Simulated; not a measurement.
# GdMo2C3, PBE: a self-consistent calculation at fixed positions

Program: an electronic-structure code (development build), plane waves with its own PAW datasets. The cell is a crystal's, with a point defect. It was generated, and needn't be a real material.

## Input

Lengths are in Å, energies in eV and positions fractional. Keys for the starting density, mixing and convergence are left out.

```yaml
crystal:
  lattice:
    - [-0.042444, 3.327151, -0.00089]
    - [6.034903, -1.738603, 0.023614]
    - [2.268343, -0.027155, -5.362806]
  atoms:
    - { symbol: Gd, position: [0.430721, 0.766685, 0.83655] }
    - { symbol: Mo, position: [0.113537, 0.301193, 0.673661] }
    - { symbol: Mo, position: [0.825358, 0.673298, 0.324072] }
    - { symbol: C, position: [0.212555, 0.498945, 0.287152] }
    - { symbol: C, position: [0.751357, 0.49313, 0.731339] }
    - { symbol: C, position: [0.01814, 0.978421, 0.012832] }
kpoints:
  mp_grid: { grid: [6, 3, 4], shift: [0.0, 0.5, 0.5] }
magnetization:
  spin_polarized: false
scf:
  occupations: { method: fermi_dirac }
  lower_state_search: "off"
hamiltonian:
  pseudopotentials: { kind: paw }
  xc: pbe
basis:
  ecutwfc: 420
```

## Result

- Free energy: -19986.5926 eV per cell, -3331.0988 eV per atom (its zero depends on the PAW datasets)
- Energy extrapolated to zero smearing: -19986.1861 eV per cell
- Valence electrons: 58
- k-points at the start of the run: 36
- Spin: not polarised

Electrons near each atom are the smooth valence density's integral over a sphere (radii in Å: Gd 1.40, Mo 1.40, C 1.06). The spheres may overlap, only waves up to 11 Å⁻¹ are summed, and the values aren't ionic charges.

| Atom | Electrons |
|---|---|
| Gd 1 | 15.96 |
| Mo 2 | 12.85 |
| Mo 3 | 13.09 |
| C 4 | 3.89 |
| C 5 | 3.77 |
| C 6 | 3.65 |

Long-wave Fourier components of the smooth valence density, as its integral over the cell times exp(-iG·r), in electrons:

| h k l | d, Å | Re | Im |
|---|---|---|---|
| 0 1 0 | 5.546 | -10.9 | 14.3 |
| 0 0 1 | 5.372 | -0.28 | 12.2 |
| 0 1 1 | 4.923 | 15.0 | 10.6 |
| 0 1 -1 | 3.278 | 3.15 | 4.80 |
| 1 -1 0 | 3.207 | 3.88 | 9.65 |
| 1 0 0 | 3.166 | 2.94 | -2.86 |
| 0 2 1 | 2.977 | -10.9 | -7.89 |
| 1 -1 -1 | 2.899 | 11.0 | 8.82 |
| 0 1 2 | 2.895 | -10.5 | -4.87 |
| 1 0 1 | 2.870 | 2.56 | -9.41 |
| 0 2 0 | 2.773 | -12.9 | 1.18 |
| 0 0 2 | 2.686 | -14.3 | 8.33 |
| 1 -1 1 | 2.628 | -16.6 | -2.06 |
| 1 0 -1 | 2.604 | -14.6 | 3.42 |

This state isn't known to be the ground state.
